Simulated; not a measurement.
# Sm2O12Ba4Re2, LDA: a self-consistent calculation at fixed positions

Program: an electronic-structure code (development build), plane waves with its own PAW datasets. The cell is a slab in vacuum. It was generated, and needn't be a real material.

## Input

Lengths are in Å, energies in eV and positions fractional. Keys for the starting density, mixing and convergence are left out.

```yaml
crystal:
  lattice:
    - [6.116258, 0.0, 0.0]
    - [-3.107523, 5.278009, 0.0]
    - [0.0, 0.0, 25.53214142]
  atoms:
    - { symbol: Sm, position: [0.37961, 0.627212, 0.38247314], spin: 5.0 }
    - { symbol: Sm, position: [0.033234, 0.944414, 0.57162559], spin: 5.0 }
    - { symbol: O, position: [0.03339, 0.451659, 0.42847364] }
    - { symbol: O, position: [0.704172, 0.783736, 0.61901463] }
    - { symbol: O, position: [0.211926, 0.28808, 0.33291371] }
    - { symbol: O, position: [0.872098, 0.611385, 0.52435533] }
    - { symbol: O, position: [0.709375, 0.78962, 0.33328208] }
    - { symbol: O, position: [0.36687, 0.109, 0.52113697] }
    - { symbol: O, position: [0.53497, 0.950495, 0.428097] }
    - { symbol: O, position: [0.204034, 0.270807, 0.61886127] }
    - { symbol: O, position: [0.211876, 0.791284, 0.33362038] }
    - { symbol: O, position: [0.8713, 0.112543, 0.52449216] }
    - { symbol: O, position: [0.535122, 0.451812, 0.42826916] }
    - { symbol: O, position: [0.193713, 0.766655, 0.62014531] }
    - { symbol: Ba, position: [0.703931, 0.282406, 0.33461423] }
    - { symbol: Ba, position: [0.361002, 0.606507, 0.52280442] }
    - { symbol: Ba, position: [0.042392, 0.956811, 0.4287285] }
    - { symbol: Ba, position: [0.694244, 0.264651, 0.61922964] }
    - { symbol: Re, position: [0.707524, 0.282786, 0.47694675], spin: 2.0 }
    - { symbol: Re, position: [0.359618, 0.598945, 0.66708629], spin: 2.0 }
kpoints:
  mp_grid: { grid: [4, 4, 1], shift: [0.0, 0.0, 0.0] }
magnetization:
  spin_polarized: true
scf:
  occupations: { method: fermi_dirac, width: 0.0394 }
hamiltonian:
  pseudopotentials: { kind: paw }
  xc: lda
efield:
  axis: 3
  dipole_correction: true
basis:
  ecutwfc: 420
```

## Result

- Free energy: -67097.9597 eV per cell, -3354.8980 eV per atom (its zero depends on the PAW datasets)
- Energy extrapolated to zero smearing: -67097.9148 eV per cell
- Valence electrons: 174
- k-points at the start of the run: 10
- Spin: collinear
- Total spin moment of the cell: about 8.1 μB

Electrons near each atom are the smooth valence density's integral over a sphere (radii in Å: Sm 1.40, O 0.95, Ba 1.40, Re 1.40). The spheres may overlap, only waves up to 11 Å⁻¹ are summed, and the values aren't ionic charges. The spin moments are the program's own, from other spheres that don't overlap.

| Atom | Electrons | Spin moment, μB |
|---|---|---|
| Sm 1 | 14.34 | -4.29 |
| Sm 2 | 14.34 | 4.67 |
| O 3 | 5.59 | 0.10 |
| O 4 | 5.56 | 0.08 |
| O 5 | 5.40 | 0.62 |
| O 6 | 5.61 | -0.02 |
| O 7 | 5.42 | 0.57 |
| O 8 | 5.60 | -0.01 |
| O 9 | 5.62 | 0.10 |
| O 10 | 5.59 | 0.07 |
| O 11 | 5.42 | 0.58 |
| O 12 | 5.61 | -0.01 |
| O 13 | 5.59 | 0.09 |
| O 14 | 5.56 | 0.09 |
| Ba 15 | 7.28 | -0.01 |
| Ba 16 | 7.32 | 0.01 |
| Ba 17 | 7.32 | 0.00 |
| Ba 18 | 7.30 | 0.02 |
| Re 19 | 13.41 | 0.65 |
| Re 20 | 13.19 | 1.95 |

Long-wave Fourier components of the smooth valence density, as its integral over the cell times exp(-iG·r), in electrons:

| h k l | d, Å | Re | Im |
|---|---|---|---|
| 0 0 1 | 25.532 | -135 | -6.23 |
| 0 0 2 | 12.766 | 48.7 | 4.95 |
| 0 0 3 | 8.511 | 20.0 | 2.48 |
| 0 0 4 | 6.383 | -34.0 | -7.07 |
| 1 -1 0 | 5.314 | 0.26 | 12.1 |
| 0 1 0 | 5.278 | -8.22 | 7.48 |
| 1 0 0 | 5.271 | -7.66 | -9.07 |
| 1 -1 1 | 5.202 | 0.36 | 2.48 |
| 1 -1 -1 | 5.202 | 1.05 | -10.1 |
| 0 1 1 | 5.169 | -1.13 | 0.59 |
| 0 1 -1 | 5.169 | 6.18 | -4.41 |
| 1 0 1 | 5.162 | 7.19 | 7.88 |
| 1 0 -1 | 5.162 | -2.34 | -2.94 |
| 0 0 5 | 5.106 | 8.54 | 2.78 |

This state isn't known to be the ground state. An open f shell has many self-consistent states, and a run often ends in a higher one.
